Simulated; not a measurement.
# LiBiF6, a composed functional: a self-consistent calculation at fixed positions

Program: an electronic-structure code (development build), plane waves with its own PAW datasets. The cell is strained, with displaced atoms. It was generated, and needn't be a real material.

## Input

Lengths are in Å, energies in eV and positions fractional. Keys for the starting density, mixing and convergence are left out.

```yaml
crystal:
  lattice:
    - [5.154698, -0.002893, 0.002082]
    - [-2.579855, 4.470201, 0.003843]
    - [0.003545, -2.97409, 4.643209]
  atoms:
    - { symbol: Li, position: [0.507616, 0.008793, 0.495782] }
    - { symbol: Bi, position: [0.03714, 0.013245, 0.010748] }
    - { symbol: F, position: [0.400761, 0.198933, 0.231723] }
    - { symbol: F, position: [0.018656, 0.440394, 0.251567] }
    - { symbol: F, position: [0.808201, 0.838297, 0.242642] }
    - { symbol: F, position: [0.585805, 0.771252, 0.731516] }
    - { symbol: F, position: [0.969723, 0.580539, 0.761109] }
    - { symbol: F, position: [0.157701, 0.144087, 0.733903] }
kpoints:
  mp_grid: { grid: [4, 5, 4], shift: [0.5, 0.5, 0.0] }
magnetization:
  spin_polarized: false
scf:
  occupations: { method: cold, width: 0.0739 }
  lower_state_search: "off"
hamiltonian:
  pseudopotentials: { kind: paw }
  xc: { exchange: { rpbe: 0.25, slater: 0.75 }, correlation: pbe }
basis:
  ecutwfc: 420
```

## Result

- Free energy: -17038.0792 eV per cell, -2129.7599 eV per atom (its zero depends on the PAW datasets)
- Energy extrapolated to zero smearing: -17038.0792 eV per cell
- Valence electrons: 60
- k-points at the start of the run: 40
- Spin: not polarised

Electrons near each atom are the smooth valence density's integral over a sphere (radii in Å: Li 1.40, Bi 1.40, F 0.96). The spheres may overlap, only waves up to 11 Å⁻¹ are summed, and the values aren't ionic charges.

| Atom | Electrons |
|---|---|
| Li 1 | 2.38 |
| Bi 2 | 14.21 |
| F 3 | 6.85 |
| F 4 | 6.65 |
| F 5 | 6.69 |
| F 6 | 6.63 |
| F 7 | 6.78 |
| F 8 | 6.70 |

Long-wave Fourier components of the smooth valence density, as the integral over the cell of the density times exp(-iG·r), in electrons:

| h k l | d, Å | Re | Im |
|---|---|---|---|
| 0 0 1 | 4.646 | 8.57 | -0.73 |
| 1 -1 0 | 4.255 | 14.4 | -2.04 |
| 1 0 0 | 4.253 | 15.4 | -1.54 |
| 0 1 -1 | 4.253 | 14.8 | -0.24 |
| 0 1 0 | 3.766 | 10.0 | 0.56 |
| 1 -1 1 | 3.760 | 7.54 | -2.05 |
| 1 0 -1 | 3.756 | 9.11 | -2.27 |
| 1 0 1 | 2.749 | 10.5 | -1.41 |
| 1 -1 -1 | 2.748 | 10.6 | -3.06 |
| 0 1 -2 | 2.745 | 10.6 | 1.15 |
| 1 -2 1 | 2.581 | -6.31 | -2.37 |
| 1 1 -1 | 2.578 | -4.88 | -2.73 |
| 2 -1 0 | 2.577 | -4.20 | -2.93 |
| 0 1 1 | 2.368 | -1.54 | -1.37 |

This state isn't known to be the ground state.
